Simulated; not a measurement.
# Ge2Au2Y2, PBE with spin-orbit coupling: a self-consistent calculation at fixed positions

Program: an electronic-structure code (development build), plane waves with its own PAW datasets. The cell is strained, with displaced atoms. It was generated, and needn't be a real material.

## Input

Lengths are in Å, energies in eV and positions fractional. Keys for the starting density, mixing and convergence are left out.

```yaml
crystal:
  lattice:
    - [2.184992, 3.769653, -0.01237]
    - [-2.171223, 3.761703, -3.6e-05]
    - [-0.020441, -0.011871, 7.207147]
  atoms:
    - { symbol: Ge, position: [0.338366, 0.330733, 0.832817] }
    - { symbol: Ge, position: [0.650611, 0.646899, 0.33961] }
    - { symbol: Au, position: [0.321006, 0.370871, 0.228371] }
    - { symbol: Au, position: [0.698422, 0.654838, 0.734757] }
    - { symbol: "Y", position: [0.985, 0.022174, 0.055839] }
    - { symbol: "Y", position: [0.987775, 0.017511, 0.543088] }
kpoints:
  mp_grid: { grid: [5, 5, 3], shift: [0.0, 0.0, 0.0] }
magnetization:
  noncollinear: true
  spin_orbit: true
scf:
  occupations: { method: fermi_dirac }
hamiltonian:
  pseudopotentials: { kind: paw_fr }
  xc: pbe
basis:
  ecutwfc: 420
```

## Result

- Free energy: -42667.0481 eV per cell, -7111.1747 eV per atom (its zero depends on the PAW datasets)
- Energy extrapolated to zero smearing: -42667.0311 eV per cell
- Valence electrons: 88
- k-points at the start of the run: 38
- Spin: spinor wavefunctions, with every site's spin moment under 0.01 μB

Electrons near each atom are the smooth valence density's integral over a sphere (radii in Å: Ge 1.40, Au 1.40, Y 1.40). The spheres may overlap, only waves up to 11 Å⁻¹ are summed, and the values aren't ionic charges.

| Atom | Electrons |
|---|---|
| Ge 1 | 13.16 |
| Ge 2 | 13.24 |
| Au 3 | 18.11 |
| Au 4 | 18.09 |
| Y 5 | 9.01 |
| Y 6 | 9.00 |

Long-wave Fourier components of the smooth valence density, as the integral over the cell of the density times exp(-iG·r), in electrons:

| h k l | d, Å | Re | Im |
|---|---|---|---|
| 0 0 1 | 7.207 | -0.01 | -0.35 |
| 1 0 0 | 3.777 | -9.31 | 1.38 |
| 1 1 0 | 3.766 | -8.61 | 0.48 |
| 0 1 0 | 3.765 | -16.1 | -1.08 |
| 0 0 2 | 3.603 | -25.8 | 5.24 |
| 1 0 -1 | 3.354 | 8.82 | -12.8 |
| 1 1 -1 | 3.342 | -6.71 | 17.7 |
| 0 1 1 | 3.341 | -4.90 | -9.26 |
| 1 0 1 | 3.336 | -8.79 | -10.1 |
| 1 1 1 | 3.333 | 4.90 | 6.88 |
| 0 1 -1 | 3.333 | 5.21 | -13.3 |
| 1 0 -2 | 2.616 | 19.3 | 12.8 |
| 1 1 -2 | 2.608 | 18.1 | 7.31 |
| 0 1 2 | 2.607 | 23.1 | -11.8 |

This state isn't known to be the ground state.
